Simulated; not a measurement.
# Li2O4H6, a composed functional: a self-consistent calculation at fixed positions

Program: an electronic-structure code (development build), plane waves with its own PAW datasets. The cell is strained, with displaced atoms. It was generated, and needn't be a real material.

## Input

Lengths are in Å, energies in eV and positions fractional. Keys for the starting density, mixing and convergence are left out.

```yaml
crystal:
  lattice:
    - [3.684328, 4.173648, 0.071536]
    - [3.669651, -4.160544, 0.051314]
    - [1.039571, -0.005364, -3.024762]
  atoms:
    - { symbol: Li, position: [0.353432, 0.645666, 0.513313] }
    - { symbol: Li, position: [0.639004, 0.366826, 0.549706] }
    - { symbol: O, position: [0.287275, 0.310297, 0.60216] }
    - { symbol: O, position: [0.740575, 0.732807, 0.366527] }
    - { symbol: O, position: [0.182858, 0.798401, 0.980134] }
    - { symbol: O, position: [0.782362, 0.203502, 0.009981] }
    - { symbol: H, position: [0.265977, 0.272717, 0.328085] }
    - { symbol: H, position: [0.735094, 0.729395, 0.672592] }
    - { symbol: H, position: [0.239336, 0.974563, 0.854527] }
    - { symbol: H, position: [0.031062, 0.743809, 0.149654] }
    - { symbol: H, position: [0.770859, 0.02377, 0.149577] }
    - { symbol: H, position: [0.979875, 0.229142, 0.866756] }
kpoints:
  mp_grid: { grid: [4, 4, 6], shift: [0.0, 0.0, 0.5] }
magnetization:
  spin_polarized: false
scf:
  occupations: { method: cold, width: 0.0953 }
  lower_state_search: "off"
hamiltonian:
  pseudopotentials: { kind: paw }
  xc:
    exchange: { pbe: { weight: 1.0, kappa: 1.133, mu: 0.1213 } }
    correlation: lda
basis:
  ecutwfc: 420
```

## Result

- Free energy: -2782.9218 eV per cell, -231.9101 eV per atom (its zero depends on the PAW datasets)
- Energy extrapolated to zero smearing: -2782.9218 eV per cell
- Valence electrons: 36
- k-points at the start of the run: 48
- Spin: not polarised

Electrons near each atom are the smooth valence density's integral over a sphere (radii in Å: Li 1.40, O 0.95, H 0.66). The spheres may overlap, only waves up to 11 Å⁻¹ are summed, and the values aren't ionic charges.

| Atom | Electrons |
|---|---|
| Li 1 | 3.60 |
| Li 2 | 3.59 |
| O 3 | 5.88 |
| O 4 | 5.88 |
| O 5 | 6.14 |
| O 6 | 5.95 |
| H 7 | 1.06 |
| H 8 | 1.06 |
| H 9 | 1.06 |
| H 10 | 1.32 |
| H 11 | 1.02 |
| H 12 | 0.82 |

Long-wave Fourier components of the smooth valence density, as its integral over the cell times exp(-iG·r), in electrons:

| h k l | d, Å | Re | Im |
|---|---|---|---|
| 1 0 0 | 5.371 | 0.28 | 0.44 |
| 0 1 0 | 5.345 | -1.15 | 0.48 |
| 1 -1 0 | 4.167 | 2.17 | -0.49 |
| 1 1 0 | 3.497 | 4.39 | 3.05 |
| 0 0 1 | 3.042 | -0.70 | 0.31 |
| 0 1 1 | 2.966 | 12.6 | -0.80 |
| 1 0 1 | 2.961 | 13.1 | 0.14 |
| 1 1 1 | 2.755 | 10.9 | 1.36 |
| 2 0 0 | 2.685 | -16.4 | -0.14 |
| 0 2 0 | 2.672 | -15.7 | 2.01 |
| 2 -1 0 | 2.586 | -4.89 | -1.06 |
| 1 -2 0 | 2.578 | -7.25 | -0.77 |
| 1 -1 -1 | 2.462 | -12.4 | -0.25 |
| 1 -1 1 | 2.451 | -11.6 | -1.88 |

This state isn't known to be the ground state.
